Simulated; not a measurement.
# I2O2Cl2, a composed functional: a self-consistent calculation at fixed positions

Program: an electronic-structure code (development build), plane waves with its own PAW datasets. The cell is strained, with displaced atoms. It was generated, and needn't be a real material.

## Input

Lengths are in Å, energies in eV and positions fractional. Keys for the starting density, mixing and convergence are left out.

```yaml
crystal:
  lattice:
    - [4.074257, 0.056884, 0.043174]
    - [0.049299, 3.484135, 0.034397]
    - [0.085816, 0.078889, 7.893934]
  atoms:
    - { symbol: I, position: [0.994808, 0.497591, 0.112581] }
    - { symbol: I, position: [0.486608, 0.999373, 0.893767] }
    - { symbol: O, position: [0.976488, 0.955634, 0.974855] }
    - { symbol: O, position: [0.491771, 0.481569, 0.03812] }
    - { symbol: Cl, position: [0.020012, 0.005873, 0.363546] }
    - { symbol: Cl, position: [0.483576, 0.524298, 0.641702] }
kpoints:
  mp_grid: { grid: [3, 3, 1], shift: [0, 0, 0] }
magnetization:
  spin_polarized: false
scf:
  occupations: { method: fermi_dirac }
hamiltonian:
  pseudopotentials: { kind: paw }
  xc:
    exchange: pbe
    correlation: pbe
    exx: { coeff: 0.371, omega: 0.32 }
basis:
  ecutwfc: 420
```

## Result

The hybrid ran on the mesh above. Its free energy and density were then corrected to a 5×5×3 mesh, by adding the change that a PBE run showed between the two meshes.

- Free energy: -18320.6319 eV per cell, -3053.4387 eV per atom (its zero depends on the PAW datasets)
- Valence electrons: 60
- k-points at the start of the run: 5
- Spin: not polarised

Electrons near each atom are the smooth valence density's integral over a sphere (radii in Å: I 1.40, O 0.95, Cl 1.28). The spheres may overlap, only waves up to 11 Å⁻¹ are summed, and the values aren't ionic charges.

| Atom | Electrons |
|---|---|
| I 1 | 15.46 |
| I 2 | 15.31 |
| O 3 | 5.89 |
| O 4 | 5.84 |
| Cl 5 | 6.23 |
| Cl 6 | 6.21 |

Long-wave Fourier components of the smooth valence density, as its integral over the cell times exp(-iG·r), in electrons:

| h k l | d, Å | Re | Im |
|---|---|---|---|
| 0 0 1 | 7.891 | 26.7 | -0.81 |
| 1 0 0 | 4.072 | 0.04 | -1.24 |
| 0 0 2 | 3.946 | 12.2 | -0.86 |
| 1 0 1 | 3.650 | 0.28 | -18.7 |
| 1 0 -1 | 3.588 | -0.92 | 19.7 |
| 0 1 0 | 3.483 | -0.07 | 1.10 |
| 0 1 1 | 3.209 | -0.90 | 9.56 |
| 0 1 -1 | 3.163 | 1.04 | -8.81 |
| 1 0 2 | 2.864 | 0.60 | -8.68 |
| 1 0 -2 | 2.804 | -1.13 | 9.28 |
| 1 1 0 | 2.684 | -4.60 | 0.49 |
| 0 1 2 | 2.637 | 0.83 | 26.5 |
| 0 0 3 | 2.631 | 3.42 | -0.56 |
| 1 -1 0 | 2.611 | -4.25 | -1.18 |

This state isn't known to be the ground state.
